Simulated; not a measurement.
# O4F4In4, LDA: a self-consistent calculation at fixed positions

Program: an electronic-structure code (development build), plane waves with its own PAW datasets. The cell is a slab in vacuum. It was generated, and needn't be a real material.

## Input

Lengths are in Å, energies in eV and positions fractional. Keys for the starting density, mixing and convergence are left out.

```yaml
crystal:
  lattice:
    - [5.363122, 0.0, 0.0]
    - [2.307783, 5.665723, 0.0]
    - [0.0, 0.0, 15.442227]
  atoms:
    - { symbol: O, position: [0.954981, 0.591336, 0.037159] }
    - { symbol: O, position: [0.079568, 0.185841, 0.133999] }
    - { symbol: O, position: [0.789428, 0.75046, 0.182294] }
    - { symbol: O, position: [0.59978, 0.186182, 0.132903] }
    - { symbol: F, position: [0.141924, 0.4111, 0.275446] }
    - { symbol: F, position: [0.349872, 0.684256, 0.132559] }
    - { symbol: F, position: [0.199936, 0.913027, 0.268202] }
    - { symbol: F, position: [0.656906, 0.424221, 0.265829] }
    - { symbol: In, position: [0.295813, 0.291141, 0.04111] }
    - { symbol: In, position: [0.764171, 0.464966, 0.142781] }
    - { symbol: In, position: [0.402069, 0.082667, 0.222284] }
    - { symbol: In, position: [0.930643, 0.91168, 0.099362] }
kpoints:
  mp_grid: { grid: [4, 3, 1], shift: [0.5, 0.0, 0.0] }
magnetization:
  spin_polarized: false
scf:
  occupations: { method: methfessel_paxton, width: 0.02 }
  lower_state_search: "off"
hamiltonian:
  pseudopotentials: { kind: paw }
  xc: lda
basis:
  ecutwfc: 420
```

## Result

- Free energy: -27217.3904 eV per cell, -2268.1159 eV per atom (its zero depends on the PAW datasets)
- Energy extrapolated to zero smearing: -27217.3907 eV per cell
- Valence electrons: 104
- k-points at the start of the run: 6
- Spin: not polarised

Electrons near each atom are the smooth valence density's integral over a sphere (radii in Å: O 0.95, F 0.96, In 1.40). The spheres may overlap, only waves up to 11 Å⁻¹ are summed, and the values aren't ionic charges.

| Atom | Electrons |
|---|---|
| O 1 | 5.58 |
| O 2 | 5.79 |
| O 3 | 5.71 |
| O 4 | 5.77 |
| F 5 | 6.56 |
| F 6 | 6.68 |
| F 7 | 6.68 |
| F 8 | 6.59 |
| In 9 | 11.66 |
| In 10 | 12.27 |
| In 11 | 11.87 |
| In 12 | 11.91 |

Long-wave Fourier components of the smooth valence density, as its integral over the cell times exp(-iG·r), in electrons:

| h k l | d, Å | Re | Im |
|---|---|---|---|
| 0 0 1 | 15.442 | 50.5 | -74.5 |
| 0 0 2 | 7.721 | -20.1 | -52.1 |
| 0 1 0 | 5.666 | -3.95 | -10.8 |
| 0 1 1 | 5.319 | -9.38 | -4.42 |
| 0 1 -1 | 5.319 | 3.76 | -4.78 |
| 0 0 3 | 5.147 | -18.1 | -6.88 |
| 1 0 0 | 4.967 | 4.83 | -4.82 |
| 1 0 1 | 4.728 | 4.60 | 1.22 |
| 1 0 -1 | 4.728 | 8.44 | 0.65 |
| 1 1 0 | 4.721 | -10.7 | -1.20 |
| 0 1 2 | 4.568 | -5.62 | -0.77 |
| 0 1 -2 | 4.568 | -2.95 | 2.36 |
| 1 1 1 | 4.514 | -14.6 | 10.7 |
| 1 1 -1 | 4.514 | -0.29 | 3.02 |

This state isn't known to be the ground state.
